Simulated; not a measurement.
# Mg4Au4Ga4, a composed functional: a self-consistent calculation at fixed positions

Program: an electronic-structure code (development build), plane waves with its own PAW datasets. The cell is a known structure type with other elements put in, at an estimated volume. It was generated, and needn't be a real material.

## Input

Lengths are in Å, energies in eV and positions fractional. Keys for the starting density, mixing and convergence are left out.

```yaml
crystal:
  lattice:
    - [6.932165, 0.0, 0.0]
    - [0.0, 4.359637, 0.0]
    - [0.0, 0.0, 7.433732]
  atoms:
    - { symbol: Mg, position: [0.00194, 0.25, 0.68763] }
    - { symbol: Mg, position: [0.49806, 0.75, 0.18763] }
    - { symbol: Mg, position: [0.50194, 0.25, 0.81237] }
    - { symbol: Mg, position: [0.99806, 0.75, 0.31237] }
    - { symbol: Au, position: [0.34605, 0.25, 0.44589] }
    - { symbol: Au, position: [0.15395, 0.75, 0.94589] }
    - { symbol: Au, position: [0.84605, 0.25, 0.05411] }
    - { symbol: Au, position: [0.65395, 0.75, 0.55411] }
    - { symbol: Ga, position: [0.21043, 0.25, 0.11862] }
    - { symbol: Ga, position: [0.28957, 0.75, 0.61862] }
    - { symbol: Ga, position: [0.71043, 0.25, 0.38138] }
    - { symbol: Ga, position: [0.78957, 0.75, 0.88138] }
kpoints:
  mp_grid: { grid: [3, 4, 3], shift: [0.5, 0.5, 0.0] }
magnetization:
  spin_polarized: false
scf:
  occupations: { method: fermi_dirac }
  lower_state_search: "off"
hamiltonian:
  pseudopotentials: { kind: paw }
  xc: { exchange: pbe, correlation: vwn5 }
basis:
  ecutwfc: 420
```

## Result

- Free energy: -75992.0592 eV per cell, -6332.6716 eV per atom (its zero depends on the PAW datasets)
- Energy extrapolated to zero smearing: -75992.0014 eV per cell
- Valence electrons: 168
- k-points at the start of the run: 8
- Spin: not polarised

Electrons near each atom are the smooth valence density's integral over a sphere (radii in Å: Mg 1.40, Au 1.40, Ga 1.40). The spheres may overlap, only waves up to 11 Å⁻¹ are summed, and the values aren't ionic charges.

| Atom | Electrons |
|---|---|
| Mg 1 | 8.80 |
| Mg 2 | 8.80 |
| Mg 3 | 8.80 |
| Mg 4 | 8.80 |
| Au 5 | 18.07 |
| Au 6 | 18.07 |
| Au 7 | 18.07 |
| Au 8 | 18.07 |
| Ga 9 | 12.24 |
| Ga 10 | 12.24 |
| Ga 11 | 12.24 |
| Ga 12 | 12.24 |

Long-wave Fourier components of the smooth valence density, as the integral over the cell of the density times exp(-iG·r), in electrons:

| h k l | d, Å | Re | Im |
|---|---|---|---|
| 1 0 1 | 5.070 | 29.1 | 0.00 |
| 1 0 -1 | 5.070 | 29.1 | 0.00 |
| 0 1 1 | 3.761 | -17.5 | 0.00 |
| 0 1 -1 | 3.761 | 17.5 | 0.00 |
| 0 0 2 | 3.717 | 24.2 | 0.00 |
| 2 0 0 | 3.466 | -23.3 | 0.00 |
| 1 1 1 | 3.305 | 12.4 | 0.00 |
| 1 1 -1 | 3.305 | 12.4 | 0.00 |
| 1 -1 1 | 3.305 | -12.4 | 0.00 |
| 1 -1 -1 | 3.305 | -12.4 | 0.00 |
| 1 0 2 | 3.276 | -11.0 | 0.00 |
| 1 0 -2 | 3.276 | 11.0 | 0.00 |
| 2 0 1 | 3.141 | 3.86 | 0.00 |
| 2 0 -1 | 3.141 | -3.86 | 0.00 |

This state isn't known to be the ground state.
